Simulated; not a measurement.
# Cd2WO8, PBE: a self-consistent calculation at fixed positions

Program: an electronic-structure code (development build), plane waves with its own PAW datasets. The cell is a crystal's, with a point defect. It was generated, and needn't be a real material.

## Input

Lengths are in Å, energies in eV and positions fractional. Keys for the starting density, mixing and convergence are left out.

```yaml
crystal:
  lattice:
    - [-0.011745, 5.025752, -0.057735]
    - [5.128257, -0.011745, -0.00315]
    - [2.561666, 2.569501, -5.499044]
  atoms:
    - { symbol: Cd, position: [0.387645, 0.114632, 0.758774] }
    - { symbol: Cd, position: [0.627782, 0.870754, 0.240928] }
    - { symbol: W, position: [0.876382, 0.617557, 0.755449] }
    - { symbol: O, position: [0.915396, 0.24311, 0.943072] }
    - { symbol: O, position: [0.761498, 0.12763, 0.429363] }
    - { symbol: O, position: [0.625524, 0.803182, 0.934485] }
    - { symbol: O, position: [0.289294, 0.444316, 0.424456] }
    - { symbol: O, position: [0.054965, 0.742567, 0.06823] }
    - { symbol: O, position: [0.229424, 0.863921, 0.560111] }
    - { symbol: O, position: [0.376455, 0.179629, 0.074176] }
    - { symbol: O, position: [0.690587, 0.551883, 0.573991] }
kpoints:
  mp_grid: { grid: [4, 4, 4], shift: [0.0, 0.5, 0.0] }
magnetization:
  spin_polarized: false
scf:
  occupations: { method: fermi_dirac }
  lower_state_search: "off"
hamiltonian:
  pseudopotentials: { kind: paw }
  xc: pbe
basis:
  ecutwfc: 420
```

## Result

- Free energy: -31415.7825 eV per cell, -2855.9802 eV per atom (its zero depends on the PAW datasets)
- Energy extrapolated to zero smearing: -31415.4884 eV per cell
- Valence electrons: 102
- k-points at the start of the run: 32
- Spin: not polarised

Electrons near each atom are the smooth valence density's integral over a sphere (radii in Å: Cd 1.40, W 1.40, O 0.95). The spheres may overlap, only waves up to 11 Å⁻¹ are summed, and the values aren't ionic charges.

| Atom | Electrons |
|---|---|
| Cd 1 | 18.78 |
| Cd 2 | 18.87 |
| W 3 | 13.13 |
| O 4 | 5.63 |
| O 5 | 5.28 |
| O 6 | 5.64 |
| O 7 | 5.26 |
| O 8 | 5.33 |
| O 9 | 5.67 |
| O 10 | 5.31 |
| O 11 | 5.60 |

Long-wave Fourier components of the smooth valence density, as its integral over the cell times exp(-iG·r), in electrons:

| h k l | d, Å | Re | Im |
|---|---|---|---|
| 0 0 1 | 5.468 | 2.53 | 9.82 |
| 0 1 1 | 4.645 | 18.2 | -6.46 |
| 0 1 0 | 4.641 | 17.4 | 8.13 |
| 1 0 1 | 4.606 | 13.0 | 7.15 |
| 1 0 0 | 4.527 | -16.8 | 8.83 |
| 1 -1 0 | 3.597 | -2.96 | -8.36 |
| 1 1 1 | 3.581 | -1.51 | -7.75 |
| 1 -1 1 | 3.027 | 33.4 | -2.73 |
| 1 1 2 | 3.019 | 33.3 | -0.38 |
| 1 -1 -1 | 2.984 | -32.7 | 2.24 |
| 1 0 2 | 2.983 | 9.61 | -5.14 |
| 0 1 2 | 2.973 | -3.88 | -5.19 |
| 1 1 0 | 2.972 | -31.3 | 0.06 |
| 0 1 -1 | 2.969 | -3.94 | 4.81 |

This state isn't known to be the ground state.
